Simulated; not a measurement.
# Ga3Mg3Ce3, PBE: a self-consistent calculation at fixed positions

Program: an electronic-structure code (development build), plane waves with its own PAW datasets. The cell is strained, with displaced atoms. It was generated, and needn't be a real material.

## Input

Lengths are in Å, energies in eV and positions fractional. Keys for the starting density, mixing and convergence are left out.

```yaml
crystal:
  lattice:
    - [3.703892, 6.340647, -0.0537]
    - [-3.573511, 6.265371, 0.016169]
    - [-0.042216, -0.013093, 4.368901]
  atoms:
    - { symbol: Ga, position: [0.004005, 0.99883, 0.997153] }
    - { symbol: Ga, position: [0.329983, 0.333677, 0.497936] }
    - { symbol: Ga, position: [0.671103, 0.665425, 0.503914] }
    - { symbol: Mg, position: [0.755674, 0.24264, 0.499976] }
    - { symbol: Mg, position: [0.247051, 0.990171, 0.504128] }
    - { symbol: Mg, position: [0.002868, 0.753421, 0.490688] }
    - { symbol: Ce, position: [0.414857, 0.586212, 0.99693] }
    - { symbol: Ce, position: [0.581627, 0.999847, 0.007584] }
    - { symbol: Ce, position: [0.995178, 0.421959, 0.997316] }
kpoints:
  mp_grid: { grid: [3, 3, 4], shift: [0.0, 0.5, 0.5] }
magnetization:
  spin_polarized: false
scf:
  occupations: { method: fermi_dirac }
  lower_state_search: "off"
hamiltonian:
  pseudopotentials: { kind: paw }
  xc: pbe
basis:
  ecutwfc: 420
```

## Result

- Free energy: -36850.5245 eV per cell, -4094.5027 eV per atom (its zero depends on the PAW datasets)
- Energy extrapolated to zero smearing: -36850.1589 eV per cell
- Valence electrons: 105
- k-points at the start of the run: 18
- Spin: not polarised

Electrons near each atom are the smooth valence density's integral over a sphere (radii in Å: Ga 1.40, Mg 1.40, Ce 1.40). The spheres may overlap, only waves up to 11 Å⁻¹ are summed, and the values aren't ionic charges.

| Atom | Electrons |
|---|---|
| Ga 1 | 12.16 |
| Ga 2 | 12.18 |
| Ga 3 | 12.20 |
| Mg 4 | 9.03 |
| Mg 5 | 9.05 |
| Mg 6 | 9.06 |
| Ce 7 | 9.38 |
| Ce 8 | 9.37 |
| Ce 9 | 9.38 |

Long-wave Fourier components of the smooth valence density, as its integral over the cell times exp(-iG·r), in electrons:

| h k l | d, Å | Re | Im |
|---|---|---|---|
| 1 0 0 | 6.358 | 3.06 | -0.33 |
| 1 1 0 | 6.302 | 2.69 | -0.22 |
| 0 1 0 | 6.245 | 2.51 | 1.06 |
| 0 0 1 | 4.368 | -13.4 | -0.04 |
| 2 1 0 | 3.671 | 16.0 | 2.62 |
| 1 -1 0 | 3.638 | 14.5 | -4.21 |
| 1 0 -1 | 3.634 | 7.09 | -0.01 |
| 1 2 0 | 3.606 | 16.9 | -3.70 |
| 0 1 1 | 3.603 | 7.60 | -0.26 |
| 1 1 -1 | 3.600 | 6.18 | -0.77 |
| 1 1 1 | 3.581 | 8.51 | 0.02 |
| 1 0 1 | 3.568 | 7.19 | -0.15 |
| 0 1 -1 | 3.557 | 7.39 | 0.07 |
| 2 0 0 | 3.179 | 1.79 | -0.01 |

This state isn't known to be the ground state.
